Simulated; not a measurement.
# Fe3P2O8, a composed functional: a self-consistent calculation at fixed positions

Program: an electronic-structure code (development build), plane waves with its own PAW datasets. The cell is a known structure type with other elements put in, at an estimated volume. It was generated, and needn't be a real material.

## Input

Lengths are in Å, energies in eV and positions fractional. Keys for the starting density, mixing and convergence are left out.

```yaml
crystal:
  lattice:
    - [4.780059, 0.0, 0.0]
    - [1.904575, 4.846773, 0.0]
    - [0.319093, 1.857172, 5.791078]
  atoms:
    - { symbol: Fe, position: [0.0, 0.0, 0.0] }
    - { symbol: Fe, position: [0.29117, 0.24661, 0.30896] }
    - { symbol: Fe, position: [0.70883, 0.75339, 0.69104] }
    - { symbol: P, position: [0.34286, 0.35759, 0.74501] }
    - { symbol: P, position: [0.65714, 0.64241, 0.25499] }
    - { symbol: O, position: [0.8464, 0.3443, 0.3389] }
    - { symbol: O, position: [0.1536, 0.6557, 0.6611] }
    - { symbol: O, position: [0.3324, 0.6515, 0.1695] }
    - { symbol: O, position: [0.6676, 0.3485, 0.8305] }
    - { symbol: O, position: [0.2303, 0.2274, 0.0049] }
    - { symbol: O, position: [0.7697, 0.7726, 0.9951] }
    - { symbol: O, position: [0.3786, 0.1498, 0.6334] }
    - { symbol: O, position: [0.6214, 0.8502, 0.3666] }
kpoints:
  mp_grid: { grid: [4, 4, 3], shift: [0.0, 0.0, 0.0] }
magnetization:
  spin_polarized: false
scf:
  occupations: { method: fermi_dirac }
  lower_state_search: "off"
hamiltonian:
  pseudopotentials: { kind: paw }
  xc:
    exchange: { pbe: { weight: 1.0, kappa: 0.884, mu: 0.2739 } }
    correlation: lyp
basis:
  ecutwfc: 420
```

## Result

- Free energy: -19613.2820 eV per cell, -1508.7140 eV per atom (its zero depends on the PAW datasets)
- Energy extrapolated to zero smearing: -19612.9966 eV per cell
- Valence electrons: 106
- k-points at the start of the run: 26
- Spin: not polarised

Electrons near each atom are the smooth valence density's integral over a sphere (radii in Å: Fe 1.40, P 1.39, O 0.95). The spheres may overlap, only waves up to 11 Å⁻¹ are summed, and the values aren't ionic charges.

| Atom | Electrons |
|---|---|
| Fe 1 | 16.18 |
| Fe 2 | 16.04 |
| Fe 3 | 16.04 |
| P 4 | 10.19 |
| P 5 | 10.19 |
| O 6 | 6.03 |
| O 7 | 6.03 |
| O 8 | 5.84 |
| O 9 | 5.84 |
| O 10 | 5.90 |
| O 11 | 5.90 |
| O 12 | 6.14 |
| O 13 | 6.14 |

Long-wave Fourier components of the smooth valence density, as its integral over the cell times exp(-iG·r), in electrons:

| h k l | d, Å | Re | Im |
|---|---|---|---|
| 0 0 1 | 5.791 | 7.02 | 0.00 |
| 0 1 0 | 4.615 | 6.01 | 0.00 |
| 1 0 0 | 4.439 | -1.97 | 0.00 |
| 0 1 1 | 4.307 | -3.78 | 0.00 |
| 1 1 0 | 4.022 | -19.7 | 0.00 |
| 1 1 1 | 3.679 | 14.0 | 0.00 |
| 1 0 -1 | 3.641 | 30.1 | 0.00 |
| 1 0 1 | 3.416 | 0.47 | 0.00 |
| 0 1 -1 | 3.168 | 23.2 | 0.00 |
| 1 1 -1 | 3.024 | 24.8 | 0.00 |
| 0 0 2 | 2.896 | -8.79 | 0.00 |
| 0 1 2 | 2.881 | 37.9 | 0.00 |
| 1 -1 0 | 2.736 | 31.6 | 0.00 |
| 1 -1 -1 | 2.717 | 6.40 | 0.00 |

This state isn't known to be the ground state.
